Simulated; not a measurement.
# RuF6, r2SCAN: a self-consistent calculation at fixed positions

Program: an electronic-structure code (development build), plane waves with its own PAW datasets. The cell is a crystal's, with a point defect. It was generated, and needn't be a real material.

## Input

Lengths are in Å, energies in eV and positions fractional. Keys for the starting density, mixing and convergence are left out.

```yaml
crystal:
  lattice:
    - [0.072948, -2.822615, 4.043983]
    - [2.272585, -1.60831, -3.987142]
    - [3.303263, 1.615531, 4.088158]
  atoms:
    - { symbol: Ru, position: [0.495418, 0.470003, 0.485052] }
    - { symbol: F, position: [0.402118, 0.909798, 0.766553] }
    - { symbol: F, position: [0.076955, 0.236097, 0.777926] }
    - { symbol: F, position: [0.755175, 0.614992, 0.743664] }
    - { symbol: F, position: [0.598588, 0.113234, 0.235349] }
    - { symbol: F, position: [0.877841, 0.725716, 0.250449] }
    - { symbol: F, position: [0.259784, 0.425029, 0.253575] }
kpoints:
  mp_grid: { grid: [5, 5, 4], shift: [0.5, 0.5, 0.0] }
magnetization:
  spin_polarized: false
scf:
  occupations: { method: fermi_dirac, width: 0.0216 }
  lower_state_search: "off"
hamiltonian:
  pseudopotentials: { kind: paw }
  xc: r2scan
basis:
  ecutwfc: 500
```

## Result

- Free energy: -10740.6862 eV per cell, -1534.3837 eV per atom (its zero depends on the PAW datasets)
- Energy extrapolated to zero smearing: -10740.6725 eV per cell
- Valence electrons: 58
- k-points at the start of the run: 51
- Spin: not polarised

Electrons near each atom are the smooth valence density's integral over a sphere (radii in Å: Ru 1.40, F 0.96). The spheres may overlap, only waves up to 11 Å⁻¹ are summed, and the values aren't ionic charges.

| Atom | Electrons |
|---|---|
| Ru 1 | 15.12 |
| F 2 | 6.53 |
| F 3 | 6.52 |
| F 4 | 6.55 |
| F 5 | 6.63 |
| F 6 | 6.59 |
| F 7 | 6.57 |

Long-wave Fourier components of the smooth valence density, as the integral over the cell of the density times exp(-iG·r), in electrons:

| h k l | d, Å | Re | Im |
|---|---|---|---|
| 0 0 1 | 4.728 | -10.2 | -1.14 |
| 1 0 0 | 4.122 | -11.7 | 1.07 |
| 0 1 0 | 4.118 | -11.9 | -1.59 |
| 1 -1 1 | 4.033 | -12.5 | 2.06 |
| 1 0 1 | 3.736 | 12.5 | 2.08 |
| 0 1 -1 | 3.627 | 13.8 | -2.95 |
| 1 -1 0 | 3.619 | 12.0 | -1.84 |
| 0 1 1 | 2.759 | 7.68 | 3.82 |
| 1 0 -1 | 2.716 | 6.77 | -2.35 |
| 1 -1 2 | 2.711 | 5.03 | 1.29 |
| 1 1 0 | 2.506 | -6.28 | 1.23 |
| 2 -1 1 | 2.464 | -5.19 | -1.00 |
| 1 -2 1 | 2.431 | -7.67 | -2.39 |
| 1 0 2 | 2.398 | -4.45 | -1.53 |

This state isn't known to be the ground state.
